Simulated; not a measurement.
# O3TiDy, PBEsol +U with spin-orbit coupling: a self-consistent calculation at fixed positions

Program: an electronic-structure code (development build), plane waves with its own PAW datasets. The cell is a known structure type with other elements put in, at an estimated volume. It was generated, and needn't be a real material.

## Input

Lengths are in Å, energies in eV and positions fractional. Keys for the starting density, mixing and convergence are left out.

```yaml
crystal:
  lattice:
    - [3.870291, 0.0, 0.0]
    - [0.0, 3.870291, 0.0]
    - [0.0, 0.0, 3.870291]
  atoms:
    - { symbol: O, position: [0.5, 0.5, 0.0] }
    - { symbol: O, position: [0.0, 0.5, 0.5] }
    - { symbol: O, position: [0.5, 0.0, 0.5] }
    - { symbol: Ti, position: [0.5, 0.5, 0.5], spin: 1, spin_axis: [0.60996, 0.33476, 0.71825] }
    - { symbol: Dy, position: [0.0, 0.0, 0.0], spin: 5, spin_axis: [0.60996, 0.33476, 0.71825] }
kpoints:
  mp_grid: { grid: [5, 5, 5], shift: [0.0, 0.0, 0.0] }
magnetization:
  noncollinear: true
  spin_orbit: true
scf:
  occupations: { method: fermi_dirac, width: 0.1375 }
hamiltonian:
  pseudopotentials: { kind: paw_fr }
  xc: pbesol
  hubbard:
    projectors: all-electron-ortho-atomic
    sites:
      - { species: Dy, l: f, u: 7.15, j: 0.69 }
      - { species: Ti, l: d, u: 6.54, j: 0.77 }
basis:
  ecutwfc: 420
```

## Result

- Free energy: -14668.4418 eV per cell, -2933.6884 eV per atom (its zero depends on the PAW datasets)
- Energy extrapolated to zero smearing: -14668.4327 eV per cell
- Valence electrons: 50
- k-points at the start of the run: 63
- Spin: spinor wavefunctions
- Total spin moment of the cell: about (1.2, 1.3, 1.7) μB

Electrons near each atom are the smooth valence density's integral over a sphere (radii in Å: O 0.95, Ti 1.40, Dy 1.40). The spheres may overlap, only waves up to 11 Å⁻¹ are summed, and the values aren't ionic charges. The spin moments are the program's own, under a smooth weight round each atom that overlaps its neighbours', so an atom can show some of a neighbour's spin and they needn't add up to the total.

| Atom | Electrons | Spin moment (x, y, z), μB |
|---|---|---|
| O 1 | 5.76 | 0.00, 0.00, 0.00 |
| O 2 | 5.76 | 0.00, 0.00, 0.00 |
| O 3 | 5.76 | 0.00, 0.00, 0.00 |
| Ti 4 | 12.11 | -0.01, -0.01, -0.01 |
| Dy 5 | 17.95 | 1.19, 1.24, 1.62 |

Eigenvalues of the Hubbard occupation matrices (spin and orbital together):

- Ti 4 3d: 0.15 0.15 0.16 0.16 0.16 0.16 0.29 0.29 0.29 0.29
- Dy 5 4f: 0.00 0.00 0.00 0.00 0.97 0.99 0.99 0.99 1.00 1.00 1.00 1.00 1.00 1.00

Long-wave Fourier components of the smooth valence density, as the integral over the cell of the density times exp(-iG·r), in electrons:

| h k l | d, Å | Re | Im |
|---|---|---|---|
| 0 0 1 | 3.870 | 1.36 | 0.00 |
| 0 1 0 | 3.870 | 1.36 | 0.00 |
| 1 0 0 | 3.870 | 1.36 | 0.00 |
| 0 1 1 | 2.737 | 14.3 | 0.00 |
| 0 1 -1 | 2.737 | 14.3 | 0.00 |
| 1 0 1 | 2.737 | 14.3 | 0.00 |
| 1 0 -1 | 2.737 | 14.3 | 0.00 |
| 1 1 0 | 2.737 | 14.3 | 0.00 |
| 1 -1 0 | 2.737 | 14.3 | 0.00 |
| 1 1 1 | 2.235 | 15.1 | 0.00 |
| 1 1 -1 | 2.235 | 15.1 | 0.00 |
| 1 -1 1 | 2.235 | 15.1 | 0.00 |
| 1 -1 -1 | 2.235 | 15.1 | 0.00 |
| 0 0 2 | 1.935 | 21.7 | 0.00 |

This state isn't known to be the ground state. An open f shell has many self-consistent states, and a run often ends in a higher one.
